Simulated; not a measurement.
# Cs2Se6Y2V2, PBE +U: a self-consistent calculation at fixed positions

Program: an electronic-structure code (development build), plane waves with its own PAW datasets. The cell is a known structure type with other elements put in, at an estimated volume. It was generated, and needn't be a real material.

## Input

Lengths are in Å, energies in eV and positions fractional. Keys for the starting density, mixing and convergence are left out.

```yaml
crystal:
  lattice:
    - [4.153736, 0.0, 0.0]
    - [2.076868, -7.931762, 0.0]
    - [0.0, 0.0, -10.962277]
  atoms:
    - { symbol: Cs, position: [0.74095, 0.5181, 0.75] }
    - { symbol: Cs, position: [0.25905, 0.4819, 0.25] }
    - { symbol: Se, position: [0.3813, 0.2374, 0.9422] }
    - { symbol: Se, position: [0.6187, 0.7626, 0.4422] }
    - { symbol: Se, position: [0.6187, 0.7626, 0.0578] }
    - { symbol: Se, position: [0.3813, 0.2374, 0.5578] }
    - { symbol: "Y", position: [0.0, 0.0, 0.0] }
    - { symbol: "Y", position: [0.0, 0.0, 0.5] }
    - { symbol: Se, position: [0.05435, 0.8913, 0.75] }
    - { symbol: Se, position: [0.94565, 0.1087, 0.25] }
    - { symbol: V, position: [0.45945, 0.0811, 0.75], spin: 2.0 }
    - { symbol: V, position: [0.54055, 0.9189, 0.25], spin: -2.0 }
kpoints:
  mp_grid: { grid: [5, 3, 2], shift: [0.5, 0.5, 0.0] }
magnetization:
  spin_polarized: true
scf:
  occupations: { method: fermi_dirac }
hamiltonian:
  pseudopotentials: { kind: paw }
  xc: pbe
  hubbard:
    sites: [{ species: V, l: d, u_eff: 6.59 }]
    projectors: all-electron-ortho-atomic
basis:
  ecutwfc: 420
```

## Result

- Free energy: -57687.5713 eV per cell, -4807.2976 eV per atom (its zero depends on the PAW datasets)
- Energy extrapolated to zero smearing: -57687.5713 eV per cell
- Valence electrons: 162
- k-points at the start of the run: 16
- Spin: collinear
- Total spin moment of the cell: about 0.0 μB

Electrons near each atom are the smooth valence density's integral over a sphere (radii in Å: Cs 1.40, Se 1.40, Y 1.40, V 1.40). The spheres may overlap, only waves up to 11 Å⁻¹ are summed, and the values aren't ionic charges. The spin moments are the program's own, from other spheres that don't overlap.

| Atom | Electrons | Spin moment, μB |
|---|---|---|
| Cs 1 | 6.70 | 0.00 |
| Cs 2 | 6.70 | 0.00 |
| Se 3 | 15.17 | -0.03 |
| Se 4 | 15.17 | 0.03 |
| Se 5 | 15.17 | 0.03 |
| Se 6 | 15.17 | -0.03 |
| Y 7 | 8.80 | 0.00 |
| Y 8 | 8.80 | 0.00 |
| Se 9 | 15.22 | -0.02 |
| Se 10 | 15.22 | 0.02 |
| V 11 | 12.03 | 2.40 |
| V 12 | 12.03 | -2.40 |

Long-wave Fourier components of the smooth valence density, as its integral over the cell times exp(-iG·r), in electrons:

| h k l | d, Å | Re | Im |
|---|---|---|---|
| 0 1 0 | 7.932 | 53.4 | 0.00 |
| 0 1 1 | 6.426 | 11.9 | 0.00 |
| 0 1 -1 | 6.426 | -11.9 | 0.00 |
| 0 0 2 | 5.481 | -3.51 | 0.00 |
| 0 1 2 | 4.509 | -10.2 | 0.00 |
| 0 1 -2 | 4.509 | -10.2 | 0.00 |
| 1 0 0 | 4.018 | -19.4 | 0.00 |
| 1 1 0 | 4.018 | -19.4 | 0.00 |
| 0 2 0 | 3.966 | -12.3 | 0.00 |
| 1 0 1 | 3.773 | 16.5 | 0.00 |
| 1 0 -1 | 3.773 | -16.5 | 0.00 |
| 1 1 1 | 3.773 | -16.5 | 0.00 |
| 1 1 -1 | 3.773 | 16.5 | 0.00 |
| 0 2 1 | 3.729 | -3.52 | 0.00 |

This state isn't known to be the ground state.
